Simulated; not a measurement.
# Pt4Na2, r2SCAN: a self-consistent calculation at fixed positions

Program: an electronic-structure code (development build), plane waves with its own PAW datasets. The cell is strained, with displaced atoms. It was generated, and needn't be a real material.

## Input

Lengths are in Å, energies in eV and positions fractional. Keys for the starting density, mixing and convergence are left out.

```yaml
crystal:
  lattice:
    - [0.059421, 3.85588, 3.687604]
    - [3.573571, 0.067271, 3.679754]
    - [3.63663, 3.911089, 0.004212]
  atoms:
    - { symbol: Pt, position: [0.489594, 0.497378, 0.499321] }
    - { symbol: Pt, position: [0.041141, 0.445799, 0.49111] }
    - { symbol: Pt, position: [0.479518, 0.479868, 0.026959] }
    - { symbol: Pt, position: [0.520724, 0.994306, 0.531072] }
    - { symbol: Na, position: [0.135935, 0.14105, 0.144363] }
    - { symbol: Na, position: [0.88005, 0.856966, 0.866978] }
kpoints:
  mp_grid: { grid: [4, 4, 4], shift: [0.0, 0.5, 0.5] }
magnetization:
  spin_polarized: false
scf:
  occupations: { method: fermi_dirac }
  lower_state_search: "off"
hamiltonian:
  pseudopotentials: { kind: paw }
  xc: r2scan
basis:
  ecutwfc: 500
```

## Result

- Free energy: -53125.6662 eV per cell, -8854.2777 eV per atom (its zero depends on the PAW datasets)
- Energy extrapolated to zero smearing: -53125.6319 eV per cell
- Valence electrons: 90
- k-points at the start of the run: 32
- Spin: not polarised

Electrons near each atom are the smooth valence density's integral over a sphere (radii in Å: Pt 1.40, Na 1.40). The spheres may overlap, only waves up to 11 Å⁻¹ are summed, and the values aren't ionic charges.

| Atom | Electrons |
|---|---|
| Pt 1 | 17.23 |
| Pt 2 | 17.37 |
| Pt 3 | 17.28 |
| Pt 4 | 17.27 |
| Na 5 | 8.49 |
| Na 6 | 8.42 |

Long-wave Fourier components of the smooth valence density, as its integral over the cell times exp(-iG·r), in electrons:

| h k l | d, Å | Re | Im |
|---|---|---|---|
| 1 1 1 | 4.318 | 14.5 | -1.05 |
| 0 0 1 | 4.312 | -18.1 | -0.83 |
| 1 0 0 | 4.228 | -17.4 | -4.93 |
| 0 1 0 | 4.216 | -17.2 | -6.03 |
| 1 0 1 | 3.848 | -1.94 | 0.03 |
| 1 1 0 | 3.682 | -2.14 | 4.51 |
| 0 1 1 | 3.574 | -3.53 | 7.70 |
| 2 1 1 | 2.664 | -11.2 | 3.72 |
| 1 1 2 | 2.663 | -10.6 | 4.05 |
| 0 1 -1 | 2.656 | 12.8 | -1.68 |
| 1 -1 0 | 2.577 | 13.9 | 6.55 |
| 1 0 -1 | 2.566 | 13.0 | 1.15 |
| 1 2 1 | 2.563 | -10.6 | -6.63 |
| 2 1 2 | 2.318 | -22.8 | -4.84 |

This state isn't known to be the ground state.
